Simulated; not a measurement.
# Na3HgP2F, PBE: a self-consistent calculation at fixed positions

Program: an electronic-structure code (development build), plane waves with its own PAW datasets. The cell is a crystal's, with a point defect. It was generated, and needn't be a real material.

## Input

Lengths are in Å, energies in eV and positions fractional. Keys for the starting density, mixing and convergence are left out.

```yaml
crystal:
  lattice:
    - [5.041256, 0.049692, 0.016002]
    - [-2.477593, 4.242021, 0.004353]
    - [-0.001586, -2.820413, 8.47923]
  atoms:
    - { symbol: Na, position: [0.198133, 0.420007, 0.593632] }
    - { symbol: Na, position: [0.814665, 0.591491, 0.365648] }
    - { symbol: Hg, position: [0.026117, 0.01124, 0.976873] }
    - { symbol: P, position: [0.093678, 0.182161, 0.291903] }
    - { symbol: P, position: [0.958738, 0.827627, 0.730437] }
    - { symbol: Na, position: [0.360117, 0.772828, 0.198147] }
    - { symbol: F, position: [0.617225, 0.174532, 0.786798] }
kpoints:
  mp_grid: { grid: [4, 5, 2], shift: [0.5, 0.5, 0.0] }
magnetization:
  spin_polarized: false
scf:
  occupations: { method: fermi_dirac, width: 0.1117 }
  lower_state_search: "off"
hamiltonian:
  pseudopotentials: { kind: paw }
  xc: pbe
total_charge: 2
basis:
  ecutwfc: 420
```

## Result

- Free energy: -20596.8266 eV per cell, -2942.4038 eV per atom (its zero depends on the PAW datasets)
- Energy extrapolated to zero smearing: -20596.6925 eV per cell
- Valence electrons: 62
- k-points at the start of the run: 20
- Spin: not polarised

Electrons near each atom are the smooth valence density's integral over a sphere (radii in Å: Na 1.40, Hg 1.40, P 1.39, F 0.96). The spheres may overlap, only waves up to 11 Å⁻¹ are summed, and the values aren't ionic charges.

| Atom | Electrons |
|---|---|
| Na 1 | 8.21 |
| Na 2 | 8.21 |
| Hg 3 | 18.66 |
| P 4 | 4.10 |
| P 5 | 4.27 |
| Na 6 | 8.19 |
| F 7 | 6.45 |

Long-wave Fourier components of the smooth valence density, as its integral over the cell times exp(-iG·r), in electrons:

| h k l | d, Å | Re | Im |
|---|---|---|---|
| 0 0 1 | 8.487 | 8.42 | -0.24 |
| 1 0 0 | 4.321 | 16.7 | -5.21 |
| 0 0 2 | 4.244 | -0.04 | 4.16 |
| 1 -1 0 | 4.240 | 10.1 | -0.33 |
| 0 1 -1 | 4.204 | 12.8 | -4.52 |
| 1 0 -1 | 4.130 | 9.92 | -3.16 |
| 1 -1 1 | 4.079 | 8.86 | -0.42 |
| 0 1 0 | 4.052 | 8.84 | 0.82 |
| 1 0 1 | 3.621 | 4.70 | -0.17 |
| 1 -1 -1 | 3.560 | 8.61 | -3.55 |
| 0 1 -2 | 3.535 | 5.13 | -8.24 |
| 1 0 -2 | 3.306 | 33.0 | -9.69 |
| 1 -1 2 | 3.291 | 35.2 | 7.21 |
| 0 1 1 | 3.279 | 35.2 | 5.24 |

This state isn't known to be the ground state.
